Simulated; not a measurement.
# Ag2YIn, r2SCAN: a self-consistent calculation at fixed positions

Program: an electronic-structure code (development build), plane waves with its own PAW datasets. The cell is disordered. It was generated, and needn't be a real material.

## Input

Lengths are in Å, energies in eV and positions fractional. Keys for the starting density, mixing and convergence are left out.

```yaml
crystal:
  lattice:
    - [4.012214, 0.617986, -0.519933]
    - [0.900038, 5.502288, 0.441036]
    - [-0.299071, -0.236462, 3.913538]
  atoms:
    - { symbol: Ag, position: [0.842626, 0.849097, 0.528093] }
    - { symbol: Ag, position: [0.25846, 0.831618, 0.124989] }
    - { symbol: "Y", position: [0.229463, 0.216847, 0.619021] }
    - { symbol: In, position: [0.838125, 0.546092, 0.026026] }
kpoints:
  mp_grid: { grid: [5, 4, 5], shift: [0.0, 0.5, 0.0] }
magnetization:
  spin_polarized: false
scf:
  occupations: { method: gaussian, width: 0.0138 }
  lower_state_search: "off"
hamiltonian:
  pseudopotentials: { kind: paw }
  xc: r2scan
basis:
  ecutwfc: 500
```

## Result

- Free energy: -24678.0241 eV per cell, -6169.5060 eV per atom (its zero depends on the PAW datasets)
- Energy extrapolated to zero smearing: -24678.0239 eV per cell
- Valence electrons: 62
- k-points at the start of the run: 50
- Spin: not polarised

Electrons near each atom are the smooth valence density's integral over a sphere (radii in Å: Ag 1.40, Y 1.40, In 1.40). The spheres may overlap, only waves up to 11 Å⁻¹ are summed, and the values aren't ionic charges.

| Atom | Electrons |
|---|---|
| Ag 1 | 18.49 |
| Ag 2 | 18.47 |
| Y 3 | 8.96 |
| In 4 | 11.86 |

Long-wave Fourier components of the smooth valence density, as the integral over the cell of the density times exp(-iG·r), in electrons:

| h k l | d, Å | Re | Im |
|---|---|---|---|
| 0 1 0 | 5.327 | 9.23 | 22.7 |
| 0 0 1 | 3.834 | 0.09 | -4.76 |
| 1 0 0 | 3.811 | 12.9 | -1.22 |
| 1 1 0 | 3.674 | -5.68 | -2.41 |
| 0 1 1 | 3.227 | -1.11 | 2.62 |
| 1 0 -1 | 3.065 | 2.40 | -10.8 |
| 0 1 -1 | 3.008 | -20.6 | 4.65 |
| 1 1 -1 | 2.899 | 16.1 | -9.17 |
| 1 -1 0 | 2.731 | 3.94 | -11.7 |
| 0 2 0 | 2.663 | -7.98 | 15.2 |
| 1 2 0 | 2.584 | 2.69 | 14.6 |
| 1 -1 -1 | 2.466 | -17.7 | -21.0 |
| 1 1 1 | 2.460 | 2.85 | -25.7 |
| 1 0 1 | 2.445 | -8.68 | -6.81 |

This state isn't known to be the ground state.
